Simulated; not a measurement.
# S4Br4Sb4, a composed functional: a self-consistent calculation at fixed positions

Program: an electronic-structure code (development build), plane waves with its own PAW datasets. The cell is strained, with displaced atoms. It was generated, and needn't be a real material.

## Input

Lengths are in Å, energies in eV and positions fractional. Keys for the starting density, mixing and convergence are left out.

```yaml
crystal:
  lattice:
    - [8.30146, 0.000404, -0.000468]
    - [0.000478, 9.811887, -0.001952]
    - [-0.000225, -0.000795, 3.997557]
  atoms:
    - { symbol: S, position: [0.832686, 0.101602, 0.282497] }
    - { symbol: S, position: [0.18145, 0.938672, 0.754777] }
    - { symbol: S, position: [0.331173, 0.412249, 0.235808] }
    - { symbol: S, position: [0.685076, 0.594048, 0.726006] }
    - { symbol: Br, position: [0.501344, 0.839215, 0.211047] }
    - { symbol: Br, position: [0.484066, 0.176186, 0.722839] }
    - { symbol: Br, position: [0.02571, 0.643826, 0.288597] }
    - { symbol: Br, position: [0.992782, 0.346003, 0.731173] }
    - { symbol: Sb, position: [0.106626, 0.134278, 0.290488] }
    - { symbol: Sb, position: [0.861623, 0.843414, 0.778479] }
    - { symbol: Sb, position: [0.632592, 0.325699, 0.279454] }
    - { symbol: Sb, position: [0.383722, 0.666175, 0.768024] }
kpoints:
  mp_grid: { grid: [2, 2, 5], shift: [0.0, 0.0, 0.0] }
magnetization:
  spin_polarized: false
scf:
  occupations: { method: cold, width: 0.1242 }
  lower_state_search: "off"
hamiltonian:
  pseudopotentials: { kind: paw }
  xc: { exchange: { pbe: 0.61, rpbe: 0.39 }, correlation: lyp }
basis:
  ecutwfc: 420
```

## Result

- Free energy: -40697.1849 eV per cell, -3391.4321 eV per atom (its zero depends on the PAW datasets)
- Energy extrapolated to zero smearing: -40697.1849 eV per cell
- Valence electrons: 112
- k-points at the start of the run: 12
- Spin: not polarised

Electrons near each atom are the smooth valence density's integral over a sphere (radii in Å: S 1.32, Br 1.40, Sb 1.40). The spheres may overlap, only waves up to 11 Å⁻¹ are summed, and the values aren't ionic charges.

| Atom | Electrons |
|---|---|
| S 1 | 5.37 |
| S 2 | 5.18 |
| S 3 | 5.12 |
| S 4 | 5.17 |
| Br 5 | 6.09 |
| Br 6 | 6.09 |
| Br 7 | 5.96 |
| Br 8 | 6.03 |
| Sb 9 | 12.97 |
| Sb 10 | 12.68 |
| Sb 11 | 12.81 |
| Sb 12 | 12.80 |

Long-wave Fourier components of the smooth valence density, as its integral over the cell times exp(-iG·r), in electrons:

| h k l | d, Å | Re | Im |
|---|---|---|---|
| 0 1 0 | 9.812 | 2.42 | -0.76 |
| 1 0 0 | 8.302 | 0.33 | 1.62 |
| 1 1 0 | 6.338 | 16.9 | -2.38 |
| 1 -1 0 | 6.337 | 13.9 | 1.28 |
| 0 2 0 | 4.906 | -18.4 | -2.49 |
| 1 2 0 | 4.224 | -9.37 | -7.42 |
| 1 -2 0 | 4.223 | 22.9 | -2.39 |
| 2 0 0 | 4.151 | 8.65 | 0.79 |
| 0 0 1 | 3.998 | -3.63 | 0.46 |
| 2 1 0 | 3.823 | -26.0 | -3.11 |
| 2 -1 0 | 3.823 | 25.6 | 0.83 |
| 0 1 -1 | 3.703 | 27.9 | 8.15 |
| 0 1 1 | 3.702 | -27.2 | 6.03 |
| 1 0 -1 | 3.602 | -2.28 | 1.43 |

This state isn't known to be the ground state.
